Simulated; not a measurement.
# Co4N8C4, PBE: a self-consistent calculation at fixed positions

Program: an electronic-structure code (development build), plane waves with its own PAW datasets. The cell is a slab in vacuum. It was generated, and needn't be a real material.

## Input

Lengths are in Å, energies in eV and positions fractional. Keys for the starting density, mixing and convergence are left out.

```yaml
crystal:
  lattice:
    - [3.31159, 0.0, 0.0]
    - [0.043918, -9.706247, 0.0]
    - [0.0, 0.0, 16.473174]
  atoms:
    - { symbol: Co, position: [0.28273, 0.51444, 0.096951] }
    - { symbol: Co, position: [0.760013, 0.522066, 0.261641] }
    - { symbol: Co, position: [0.235113, 0.018574, 0.092581] }
    - { symbol: Co, position: [0.746228, 0.022607, 0.264902] }
    - { symbol: "N", position: [0.753301, 0.399359, 0.033407] }
    - { symbol: "N", position: [0.285134, 0.4156, 0.209646] }
    - { symbol: "N", position: [0.749301, 0.892813, 0.153384] }
    - { symbol: "N", position: [0.21786, 0.925247, 0.326209] }
    - { symbol: "N", position: [0.755798, 0.118236, 0.02786] }
    - { symbol: "N", position: [0.255818, 0.146575, 0.204692] }
    - { symbol: "N", position: [0.748492, 0.639046, 0.135476] }
    - { symbol: "N", position: [0.260408, 0.662606, 0.322251] }
    - { symbol: C, position: [0.738601, 0.263298, 0.026581] }
    - { symbol: C, position: [0.238076, 0.273751, 0.192826] }
    - { symbol: C, position: [0.767946, 0.767704, 0.144082] }
    - { symbol: C, position: [0.246932, 0.794348, 0.319623] }
kpoints:
  mp_grid: { grid: [5, 2, 1], shift: [0.0, 0.5, 0.0] }
magnetization:
  spin_polarized: false
scf:
  occupations: { method: fermi_dirac }
  lower_state_search: "off"
hamiltonian:
  pseudopotentials: { kind: paw }
  xc: pbe
basis:
  ecutwfc: 420
```

## Result

- Free energy: -24567.4491 eV per cell, -1535.4656 eV per atom (its zero depends on the PAW datasets)
- Energy extrapolated to zero smearing: -24567.1700 eV per cell
- Valence electrons: 124
- k-points at the start of the run: 5
- Spin: not polarised

Electrons near each atom are the smooth valence density's integral over a sphere (radii in Å: Co 1.39, N 1.02, C 1.06). The spheres may overlap, only waves up to 11 Å⁻¹ are summed, and the values aren't ionic charges.

| Atom | Electrons |
|---|---|
| Co 1 | 16.35 |
| Co 2 | 16.14 |
| Co 3 | 16.16 |
| Co 4 | 16.22 |
| N 5 | 4.99 |
| N 6 | 4.95 |
| N 7 | 5.26 |
| N 8 | 5.13 |
| N 9 | 4.86 |
| N 10 | 5.19 |
| N 11 | 5.21 |
| N 12 | 5.06 |
| C 13 | 4.37 |
| C 14 | 4.61 |
| C 15 | 5.12 |
| C 16 | 4.88 |

Long-wave Fourier components of the smooth valence density, as the integral over the cell of the density times exp(-iG·r), in electrons:

| h k l | d, Å | Re | Im |
|---|---|---|---|
| 0 0 1 | 16.473 | 44.9 | -91.1 |
| 0 1 0 | 9.706 | 1.41 | 0.04 |
| 0 1 1 | 8.363 | 3.43 | -11.9 |
| 0 1 -1 | 8.363 | -7.58 | -9.68 |
| 0 0 2 | 8.237 | -29.6 | -38.8 |
| 0 1 2 | 6.280 | -7.24 | -5.62 |
| 0 1 -2 | 6.280 | 6.24 | -12.8 |
| 0 0 3 | 5.491 | 2.85 | -1.50 |
| 0 2 0 | 4.853 | 49.6 | -11.7 |
| 0 1 3 | 4.779 | 6.36 | -0.67 |
| 0 1 -3 | 4.779 | 1.50 | -0.17 |
| 0 2 1 | 4.655 | 9.41 | -43.0 |
| 0 2 -1 | 4.655 | 27.4 | 33.9 |
| 0 2 2 | 4.181 | -19.1 | -14.7 |

This state isn't known to be the ground state. Spin polarisation was switched off, and a magnetic state may lie much lower.
